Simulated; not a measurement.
# BaYb2NiO5, PBE: a self-consistent calculation at fixed positions

Program: an electronic-structure code (development build), plane waves with its own PAW datasets. The cell is disordered. It was generated, and needn't be a real material.

## Input

Lengths are in Å, energies in eV and positions fractional. Keys for the starting density, mixing and convergence are left out.

```yaml
crystal:
  lattice:
    - [5.071875, -1.211241, -0.07946]
    - [0.119878, 4.31993, -0.689333]
    - [0.586269, 1.345272, 5.160001]
  atoms:
    - { symbol: Ba, position: [0.052838, 0.448701, 0.636909] }
    - { symbol: Yb, position: [0.572062, 0.809865, 0.881278] }
    - { symbol: Yb, position: [0.240108, 0.175519, 0.155166] }
    - { symbol: Ni, position: [0.639484, 0.53872, 0.33829] }
    - { symbol: O, position: [0.874764, 0.541908, 0.048954] }
    - { symbol: O, position: [0.376717, 0.998401, 0.536195] }
    - { symbol: O, position: [0.18432, 0.95972, 0.786986] }
    - { symbol: O, position: [0.711254, 0.048018, 0.480226] }
    - { symbol: O, position: [0.798642, 0.170664, 0.122836] }
kpoints:
  mp_grid: { grid: [4, 4, 4], shift: [0.0, 0.0, 0.5] }
magnetization:
  spin_polarized: false
scf:
  occupations: { method: fermi_dirac }
  lower_state_search: "off"
hamiltonian:
  pseudopotentials: { kind: paw }
  xc: pbe
basis:
  ecutwfc: 420
```

## Result

- Free energy: -42208.9346 eV per cell, -4689.8816 eV per atom (its zero depends on the PAW datasets)
- Energy extrapolated to zero smearing: -42208.8160 eV per cell
- Valence electrons: 106
- k-points at the start of the run: 32
- Spin: not polarised

Electrons near each atom are the smooth valence density's integral over a sphere (radii in Å: Ba 1.40, Yb 1.40, Ni 1.38, O 0.95). The spheres may overlap, only waves up to 11 Å⁻¹ are summed, and the values aren't ionic charges.

| Atom | Electrons |
|---|---|
| Ba 1 | 7.64 |
| Yb 2 | 22.36 |
| Yb 3 | 22.30 |
| Ni 4 | 17.68 |
| O 5 | 5.64 |
| O 6 | 5.61 |
| O 7 | 5.70 |
| O 8 | 5.57 |
| O 9 | 5.61 |

Long-wave Fourier components of the smooth valence density, as its integral over the cell times exp(-iG·r), in electrons:

| h k l | d, Å | Re | Im |
|---|---|---|---|
| 0 0 1 | 5.330 | 13.5 | -11.3 |
| 1 0 0 | 5.102 | -18.8 | 4.26 |
| 0 1 0 | 4.263 | 8.10 | -0.62 |
| 1 0 1 | 3.791 | 0.24 | -6.44 |
| 1 -1 0 | 3.660 | 15.4 | 0.51 |
| 1 0 -1 | 3.589 | -0.24 | -3.91 |
| 0 1 1 | 3.519 | -15.6 | 13.8 |
| 0 1 -1 | 3.166 | 31.3 | -9.32 |
| 1 -1 -1 | 3.096 | 25.8 | 28.8 |
| 1 1 0 | 2.984 | -23.2 | -35.0 |
| 1 -1 1 | 2.945 | -11.7 | -11.9 |
| 1 1 1 | 2.732 | -19.5 | -13.0 |
| 0 0 2 | 2.665 | -3.24 | 4.56 |
| 2 0 0 | 2.551 | -15.1 | -21.9 |

This state isn't known to be the ground state.
